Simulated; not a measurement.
# YNi2Ge2, r2SCAN: a self-consistent calculation at fixed positions

Program: an electronic-structure code (development build), plane waves with its own PAW datasets. The cell is a known structure type with other elements put in, then strained and with its atoms displaced. It was generated, and needn't be a real material.

## Input

Lengths are in Å, energies in eV and positions fractional. Keys for the starting density, mixing and convergence are left out.

```yaml
crystal:
  lattice:
    - [0.007526, 4.172499, -0.013897]
    - [4.156297, 0.007526, -0.008877]
    - [2.092312, 2.106296, -4.926544]
  atoms:
    - { symbol: "Y", position: [0.955852, 0.014179, 0.014436] }
    - { symbol: Ni, position: [0.724403, 0.231319, 0.469344] }
    - { symbol: Ni, position: [0.24805, 0.697874, 0.470706] }
    - { symbol: Ge, position: [0.387955, 0.334737, 0.244984] }
    - { symbol: Ge, position: [0.596581, 0.609055, 0.754213] }
kpoints:
  mp_grid: { grid: [5, 5, 4], shift: [0.5, 0.5, 0.0] }
magnetization:
  spin_polarized: false
scf:
  occupations: { method: cold, width: 0.2766 }
  lower_state_search: "off"
hamiltonian:
  pseudopotentials: { kind: paw }
  xc: r2scan
basis:
  ecutwfc: 500
```

## Result

- Free energy: -24158.9058 eV per cell, -4831.7812 eV per atom (its zero depends on the PAW datasets)
- Energy extrapolated to zero smearing: -24158.9140 eV per cell
- Valence electrons: 75
- k-points at the start of the run: 51
- Spin: not polarised

Electrons near each atom are the smooth valence density's integral over a sphere (radii in Å: Y 1.40, Ni 1.38, Ge 1.40). The spheres may overlap, only waves up to 11 Å⁻¹ are summed, and the values aren't ionic charges.

| Atom | Electrons |
|---|---|
| Y 1 | 8.81 |
| Ni 2 | 17.88 |
| Ni 3 | 17.79 |
| Ge 4 | 13.50 |
| Ge 5 | 13.19 |

Long-wave Fourier components of the smooth valence density, as its integral over the cell times exp(-iG·r), in electrons:

| h k l | d, Å | Re | Im |
|---|---|---|---|
| 0 0 1 | 4.915 | -23.1 | -6.78 |
| 1 0 1 | 3.850 | -5.01 | 1.18 |
| 0 1 1 | 3.834 | -7.45 | -3.05 |
| 1 0 0 | 3.832 | -13.2 | 0.80 |
| 0 1 0 | 3.822 | -10.5 | -3.82 |
| 1 1 1 | 2.950 | -0.06 | -8.17 |
| 1 -1 0 | 2.939 | -3.11 | 3.05 |
| 1 0 2 | 2.585 | 15.7 | 0.17 |
| 0 1 2 | 2.579 | 12.6 | -0.61 |
| 1 0 -1 | 2.569 | 16.0 | 1.82 |
| 0 1 -1 | 2.568 | 19.8 | 2.35 |
| 1 1 2 | 2.538 | 23.5 | 15.8 |
| 1 -1 1 | 2.525 | 25.3 | 2.80 |
| 1 -1 -1 | 2.521 | 30.9 | -6.51 |

This state isn't known to be the ground state.
